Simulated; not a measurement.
# Cd2Hf4Ni4, PBE: a self-consistent calculation at fixed positions

Program: an electronic-structure code (development build), plane waves with its own PAW datasets. The cell is a known structure type with other elements put in, then strained and with its atoms displaced. It was generated, and needn't be a real material.

## Input

Lengths are in Å, energies in eV and positions fractional. Keys for the starting density, mixing and convergence are left out.

```yaml
crystal:
  lattice:
    - [7.175672, -0.051433, 0.012623]
    - [-0.051433, 6.969057, -0.078487]
    - [0.00636, -0.039546, 3.593482]
  atoms:
    - { symbol: Cd, position: [0.994182, 0.011397, 0.011792] }
    - { symbol: Cd, position: [0.520335, 0.537756, 0.049624] }
    - { symbol: Hf, position: [0.18731, 0.702576, 0.458056] }
    - { symbol: Hf, position: [0.354811, 0.168512, 0.562265] }
    - { symbol: Hf, position: [0.836285, 0.313872, 0.526095] }
    - { symbol: Hf, position: [0.676495, 0.775052, 0.44154] }
    - { symbol: Ni, position: [0.387771, 0.860928, 0.92586] }
    - { symbol: Ni, position: [0.100939, 0.385414, 0.951052] }
    - { symbol: Ni, position: [0.630481, 0.114628, 0.973962] }
    - { symbol: Ni, position: [0.877213, 0.610081, 0.040626] }
kpoints:
  mp_grid: { grid: [3, 3, 5], shift: [0.5, 0.0, 0.5] }
magnetization:
  spin_polarized: false
scf:
  occupations: { method: fermi_dirac, width: 0.067 }
  lower_state_search: "off"
hamiltonian:
  pseudopotentials: { kind: paw }
  xc: pbe
basis:
  ecutwfc: 420
```

## Result

- Free energy: -102754.0047 eV per cell, -10275.4005 eV per atom (its zero depends on the PAW datasets)
- Energy extrapolated to zero smearing: -102753.9389 eV per cell
- Valence electrons: 216
- k-points at the start of the run: 23
- Spin: not polarised

Electrons near each atom are the smooth valence density's integral over a sphere (radii in Å: Cd 1.40, Hf 1.40, Ni 1.38). The spheres may overlap, only waves up to 11 Å⁻¹ are summed, and the values aren't ionic charges.

| Atom | Electrons |
|---|---|
| Cd 1 | 18.90 |
| Cd 2 | 19.16 |
| Hf 3 | 23.89 |
| Hf 4 | 23.86 |
| Hf 5 | 23.95 |
| Hf 6 | 24.10 |
| Ni 7 | 18.00 |
| Ni 8 | 17.79 |
| Ni 9 | 17.78 |
| Ni 10 | 18.01 |

Long-wave Fourier components of the smooth valence density, as its integral over the cell times exp(-iG·r), in electrons:

| h k l | d, Å | Re | Im |
|---|---|---|---|
| 1 0 0 | 7.175 | -2.29 | 7.15 |
| 0 1 0 | 6.967 | -2.61 | 8.09 |
| 1 -1 0 | 5.035 | -20.5 | 1.24 |
| 1 1 0 | 4.963 | -12.4 | -16.6 |
| 0 0 1 | 3.593 | 11.8 | 2.63 |
| 2 0 0 | 3.587 | -3.45 | 4.45 |
| 0 2 0 | 3.484 | -25.1 | -16.2 |
| 0 1 -1 | 3.223 | -22.3 | -11.1 |
| 1 0 1 | 3.217 | 16.6 | 0.82 |
| 2 -1 0 | 3.208 | -18.4 | 15.2 |
| 1 0 -1 | 3.208 | -8.33 | 8.57 |
| 2 1 0 | 3.171 | 20.5 | -3.30 |
| 0 1 1 | 3.165 | 22.4 | 11.1 |
| 1 -2 0 | 3.152 | 6.29 | -13.5 |

This state isn't known to be the ground state.
